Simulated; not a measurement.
# HgSnAg2S4, r2SCAN: a self-consistent calculation at fixed positions

Program: an electronic-structure code (development build), plane waves with its own PAW datasets. The cell is disordered. It was generated, and needn't be a real material.

## Input

Lengths are in Å, energies in eV and positions fractional. Keys for the starting density, mixing and convergence are left out.

```yaml
crystal:
  lattice:
    - [5.380407, 0.202206, 0.955604]
    - [0.806982, 5.694179, -0.087084]
    - [-0.158879, -0.17668, 6.39098]
  atoms:
    - { symbol: Hg, position: [0.334166, 0.290133, 0.342756] }
    - { symbol: Sn, position: [0.173973, 0.465073, 0.818509] }
    - { symbol: Ag, position: [0.053318, 0.890393, 0.523208] }
    - { symbol: Ag, position: [0.539681, 0.979303, 0.865018] }
    - { symbol: S, position: [0.657794, 0.450393, 0.006758] }
    - { symbol: S, position: [0.997386, 0.062441, 0.042088] }
    - { symbol: S, position: [0.627947, 0.82062, 0.285322] }
    - { symbol: S, position: [0.66235, 0.526845, 0.596583] }
kpoints:
  mp_grid: { grid: [4, 3, 3], shift: [0.0, 0.0, 0.0] }
magnetization:
  spin_polarized: false
scf:
  occupations: { method: tetrahedron }
  lower_state_search: "off"
hamiltonian:
  pseudopotentials: { kind: paw }
  xc: r2scan
basis:
  ecutwfc: 500
```

## Result

- Free energy: -38693.6851 eV per cell, -4836.7106 eV per atom (its zero depends on the PAW datasets)
- Valence electrons: 96
- k-points at the start of the run: 19
- Spin: not polarised

Electrons near each atom are the smooth valence density's integral over a sphere (radii in Å: Hg 1.40, Sn 1.40, Ag 1.40, S 1.32). The spheres may overlap, only waves up to 11 Å⁻¹ are summed, and the values aren't ionic charges.

| Atom | Electrons |
|---|---|
| Hg 1 | 18.50 |
| Sn 2 | 11.96 |
| Ag 3 | 17.75 |
| Ag 4 | 17.80 |
| S 5 | 5.03 |
| S 6 | 5.00 |
| S 7 | 5.01 |
| S 8 | 5.03 |

Long-wave Fourier components of the smooth valence density, as the integral over the cell of the density times exp(-iG·r), in electrons:

| h k l | d, Å | Re | Im |
|---|---|---|---|
| 0 0 1 | 6.307 | -5.85 | 7.81 |
| 0 1 0 | 5.651 | 11.1 | -4.62 |
| 1 0 0 | 5.318 | -7.19 | -14.9 |
| 1 0 1 | 4.429 | -17.9 | 13.6 |
| 0 1 -1 | 4.371 | 9.98 | -7.44 |
| 1 1 0 | 4.279 | -14.0 | 17.0 |
| 0 1 1 | 4.063 | -11.7 | -2.07 |
| 1 0 -1 | 3.779 | -9.36 | 8.37 |
| 1 1 1 | 3.667 | -13.8 | -9.50 |
| 1 -1 0 | 3.564 | 12.8 | -2.99 |
| 1 1 -1 | 3.427 | -14.1 | -3.90 |
| 1 -1 1 | 3.329 | -30.3 | -2.14 |
| 0 0 2 | 3.153 | 3.91 | 24.6 |
| 1 0 2 | 2.925 | 27.0 | -13.2 |

This state isn't known to be the ground state.
